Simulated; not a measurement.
# In, PBE: a self-consistent calculation at fixed positions

Program: an electronic-structure code (development build), plane waves with its own PAW datasets. The cell is a known structure type with other elements put in, then strained and with its atoms displaced. It was generated, and needn't be a real material.

## Input

Lengths are in Å, energies in eV and positions fractional. Keys for the starting density, mixing and convergence are left out.

```yaml
crystal:
  lattice:
    - [3.02082, -0.006346, -0.011751]
    - [-0.006346, 3.019076, -0.020359]
    - [-0.011751, -0.020359, 2.999985]
  atoms:
    - { symbol: In, position: [0.025551, 0.008547, 0.992538] }
kpoints:
  mp_grid: { grid: [6, 6, 6], shift: [0.0, 0.5, 0.5] }
magnetization:
  spin_polarized: false
scf:
  occupations: { method: fermi_dirac }
  lower_state_search: "off"
hamiltonian:
  pseudopotentials: { kind: paw }
  xc: pbe
basis:
  ecutwfc: 420
```

## Result

- Free energy: -5597.7487 eV per cell, -5597.7487 eV per atom (its zero depends on the PAW datasets)
- Energy extrapolated to zero smearing: -5597.7380 eV per cell
- Valence electrons: 13
- k-points at the start of the run: 108
- Spin: not polarised

Electrons near each atom are the smooth valence density's integral over a sphere (radii in Å: In 1.40). The spheres may overlap, only waves up to 11 Å⁻¹ are summed, and the values aren't ionic charges.

| Atom | Electrons |
|---|---|
| In 1 | 11.44 |

Long-wave Fourier components of the smooth valence density, as its integral over the cell times exp(-iG·r), in electrons:

| h k l | d, Å | Re | Im |
|---|---|---|---|
| 1 0 0 | 3.021 | 7.46 | -1.21 |
| 0 1 0 | 3.019 | 7.54 | -0.41 |
| 0 0 1 | 3.000 | 7.50 | 0.35 |
| 0 1 -1 | 2.142 | 5.18 | -0.52 |
| 1 -1 0 | 2.140 | 5.17 | -0.56 |
| 1 0 -1 | 2.137 | 5.08 | -1.07 |
| 1 1 0 | 2.131 | 5.06 | -1.10 |
| 1 0 1 | 2.120 | 5.10 | -0.58 |
| 0 1 1 | 2.114 | 5.12 | -0.03 |
| 1 1 -1 | 1.750 | 3.69 | -0.98 |
| 1 -1 1 | 1.745 | 3.79 | -0.23 |
| 1 -1 -1 | 1.739 | 3.73 | -0.58 |
| 1 1 1 | 1.725 | 3.67 | -0.62 |
| 2 0 0 | 1.510 | 2.76 | -0.92 |

This state isn't known to be the ground state.
